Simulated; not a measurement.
# Ge2Lu2Au2, r2SCAN: a self-consistent calculation at fixed positions

Program: an electronic-structure code (development build), plane waves with its own PAW datasets. The cell is strained, with displaced atoms. It was generated, and needn't be a real material.

## Input

Lengths are in Å, energies in eV and positions fractional. Keys for the starting density, mixing and convergence are left out.

```yaml
crystal:
  lattice:
    - [4.444777, 0.04167, -0.001723]
    - [-2.186301, 3.829919, -0.047886]
    - [-0.0028, -0.091473, 7.175001]
  atoms:
    - { symbol: Ge, position: [0.335134, 0.710424, 0.294766] }
    - { symbol: Ge, position: [0.585407, 0.277313, 0.798279] }
    - { symbol: Lu, position: [0.004134, 0.078827, 0.977365] }
    - { symbol: Lu, position: [0.058706, 0.035489, 0.457995] }
    - { symbol: Au, position: [0.356992, 0.681231, 0.705602] }
    - { symbol: Au, position: [0.747131, 0.358178, 0.181859] }
kpoints:
  mp_grid: { grid: [5, 5, 3], shift: [0.5, 0.0, 0.0] }
magnetization:
  spin_polarized: false
scf:
  occupations: { method: fermi_dirac }
  lower_state_search: "off"
hamiltonian:
  pseudopotentials: { kind: paw }
  xc: r2scan
basis:
  ecutwfc: 500
```

## Result

- Free energy: -64423.2860 eV per cell, -10737.2143 eV per atom (its zero depends on the PAW datasets)
- Energy extrapolated to zero smearing: -64423.2757 eV per cell
- Valence electrons: 116
- k-points at the start of the run: 38
- Spin: not polarised

Electrons near each atom are the smooth valence density's integral over a sphere (radii in Å: Ge 1.40, Lu 1.40, Au 1.40). The spheres may overlap, only waves up to 11 Å⁻¹ are summed, and the values aren't ionic charges.

| Atom | Electrons |
|---|---|
| Ge 1 | 13.25 |
| Ge 2 | 13.30 |
| Lu 3 | 23.04 |
| Lu 4 | 22.89 |
| Au 5 | 18.07 |
| Au 6 | 18.13 |

Long-wave Fourier components of the smooth valence density, as the integral over the cell of the density times exp(-iG·r), in electrons:

| h k l | d, Å | Re | Im |
|---|---|---|---|
| 0 0 1 | 7.173 | 3.28 | -1.90 |
| 1 0 0 | 3.881 | 13.5 | -8.36 |
| 0 1 0 | 3.849 | 16.7 | -11.9 |
| 1 -1 0 | 3.818 | 7.65 | 6.99 |
| 0 0 2 | 3.587 | -3.65 | 9.34 |
| 1 0 -1 | 3.432 | -3.70 | 31.2 |
| 0 1 -1 | 3.428 | -2.11 | -18.7 |
| 1 0 1 | 3.394 | 8.80 | 5.37 |
| 1 -1 1 | 3.388 | -7.15 | 3.76 |
| 0 1 1 | 3.357 | -3.71 | -17.4 |
| 1 -1 -1 | 3.353 | 1.32 | -5.23 |
| 0 1 -2 | 2.658 | 34.7 | -30.1 |
| 1 0 -2 | 2.651 | 35.6 | -11.1 |
| 1 -1 2 | 2.630 | 44.5 | 17.9 |

This state isn't known to be the ground state.
